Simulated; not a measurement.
# BrBiLa2, B3LYP: a self-consistent calculation at fixed positions

Program: an electronic-structure code (development build), plane waves with its own PAW datasets. The cell is a known structure type with other elements put in, then strained and with its atoms displaced. It was generated, and needn't be a real material.

## Input

Lengths are in Å, energies in eV and positions fractional. Keys for the starting density, mixing and convergence are left out.

```yaml
crystal:
  lattice:
    - [2.104282, 3.726764, 0.015411]
    - [-2.122604, 3.737342, -0.012384]
    - [0.057929, -2.484777, 8.179236]
  atoms:
    - { symbol: Br, position: [0.970513, 0.047908, 0.045712] }
    - { symbol: Bi, position: [0.550213, 0.46978, 0.484652] }
    - { symbol: La, position: [0.266088, 0.200625, 0.736063] }
    - { symbol: La, position: [0.722877, 0.759748, 0.272923] }
kpoints:
  mp_grid: { grid: [3, 3, 1], shift: [0, 0, 0] }
magnetization:
  spin_polarized: false
scf:
  occupations: { method: gaussian, width: 0.2145 }
hamiltonian:
  pseudopotentials: { kind: paw }
  xc: b3lyp
basis:
  ecutwfc: 420
```

## Result

The hybrid ran on the mesh above. Its free energy and density were then corrected to a 5×5×3 mesh, by adding the change that a BLYP run showed between the two meshes.

- Free energy: -27740.6896 eV per cell, -6935.1724 eV per atom (its zero depends on the PAW datasets)
- Valence electrons: 44
- k-points at the start of the run: 5
- Spin: not polarised

Electrons near each atom are the smooth valence density's integral over a sphere (radii in Å: Br 1.40, Bi 1.40, La 1.40). The spheres may overlap, only waves up to 11 Å⁻¹ are summed, and the values aren't ionic charges.

| Atom | Electrons |
|---|---|
| Br 1 | 6.18 |
| Bi 2 | 13.27 |
| La 3 | 8.19 |
| La 4 | 8.32 |

Long-wave Fourier components of the smooth valence density, as its integral over the cell times exp(-iG·r), in electrons:

| h k l | d, Å | Re | Im |
|---|---|---|---|
| 0 0 1 | 8.180 | -9.95 | -3.02 |
| 0 0 2 | 4.090 | 2.16 | 0.25 |
| 1 1 -1 | 3.689 | -4.92 | 2.87 |
| 0 1 0 | 3.639 | -3.79 | -2.67 |
| 1 0 0 | 3.636 | -6.84 | 3.71 |
| 1 1 0 | 3.571 | 2.97 | -3.25 |
| 0 1 -1 | 3.541 | 3.07 | -0.73 |
| 1 0 -1 | 3.505 | 2.06 | -2.66 |
| 1 1 -2 | 3.187 | 19.3 | 0.57 |
| 1 0 1 | 3.166 | 20.0 | -2.07 |
| 0 1 1 | 3.144 | 18.7 | 1.41 |
| 1 1 1 | 2.972 | -3.93 | -0.67 |
| 0 1 -2 | 2.963 | -4.70 | 0.84 |
| 1 0 -2 | 2.923 | -1.99 | 5.88 |

This state isn't known to be the ground state.
